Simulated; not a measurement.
# Ni3V, PBE: a self-consistent calculation at fixed positions

Program: an electronic-structure code (development build), plane waves with its own PAW datasets. The cell matches entry 1539396 of the Crystallography Open Database, at 1.003 times its volume per atom.

## Input

Lengths are in Å, energies in eV and positions fractional. Keys for the starting density, mixing and convergence are left out.

```yaml
crystal:
  lattice:
    - [0.0, 3.525263, 0.0]
    - [3.525263, 0.0, 0.0]
    - [1.762632, 1.762632, -3.595328]
  atoms:
    - { symbol: Ni, position: [0.5, 0.5, 0.0] }
    - { symbol: V, position: [0.0, 0.0, 0.0] }
    - { symbol: Ni, position: [0.75, 0.25, 0.5] }
    - { symbol: Ni, position: [0.25, 0.75, 0.5] }
kpoints:
  mp_grid: { grid: [6, 6, 5], shift: [0.0, 0.0, 0.0] }
magnetization:
  spin_polarized: false
scf:
  occupations: { method: fermi_dirac }
  lower_state_search: "off"
hamiltonian:
  pseudopotentials: { kind: paw }
  xc: pbe
basis:
  ecutwfc: 420
```

## Result

- Free energy: -20432.6141 eV per cell, -5108.1535 eV per atom (its zero depends on the PAW datasets)
- Energy extrapolated to zero smearing: -20432.5633 eV per cell
- Valence electrons: 67
- k-points at the start of the run: 55
- Spin: not polarised

Electrons near each atom are the smooth valence density's integral over a sphere (radii in Å: Ni 1.38, V 1.40). The spheres may overlap, only waves up to 11 Å⁻¹ are summed, and the values aren't ionic charges.

| Atom | Electrons |
|---|---|
| Ni 1 | 18.11 |
| V 2 | 12.54 |
| Ni 3 | 18.09 |
| Ni 4 | 18.09 |

Long-wave Fourier components of the smooth valence density, as its integral over the cell times exp(-iG·r), in electrons:

| h k l | d, Å | Re | Im |
|---|---|---|---|
| 0 0 1 | 3.595 | -5.35 | 0.00 |
| 0 1 0 | 3.165 | -5.33 | 0.00 |
| 1 0 0 | 3.165 | -5.33 | 0.00 |
| 0 1 1 | 3.165 | -5.33 | 0.00 |
| 1 0 1 | 3.165 | -5.33 | 0.00 |
| 1 -1 0 | 2.493 | -5.16 | 0.00 |
| 1 1 1 | 2.493 | -5.16 | 0.00 |
| 1 -1 1 | 2.049 | 37.7 | 0.00 |
| 1 -1 -1 | 2.049 | 37.7 | 0.00 |
| 1 1 0 | 2.049 | 37.7 | 0.00 |
| 1 1 2 | 2.049 | 37.7 | 0.00 |
| 0 1 2 | 1.982 | -4.78 | 0.00 |
| 0 1 -1 | 1.982 | -4.78 | 0.00 |
| 1 0 2 | 1.982 | -4.78 | 0.00 |

This state isn't known to be the ground state.
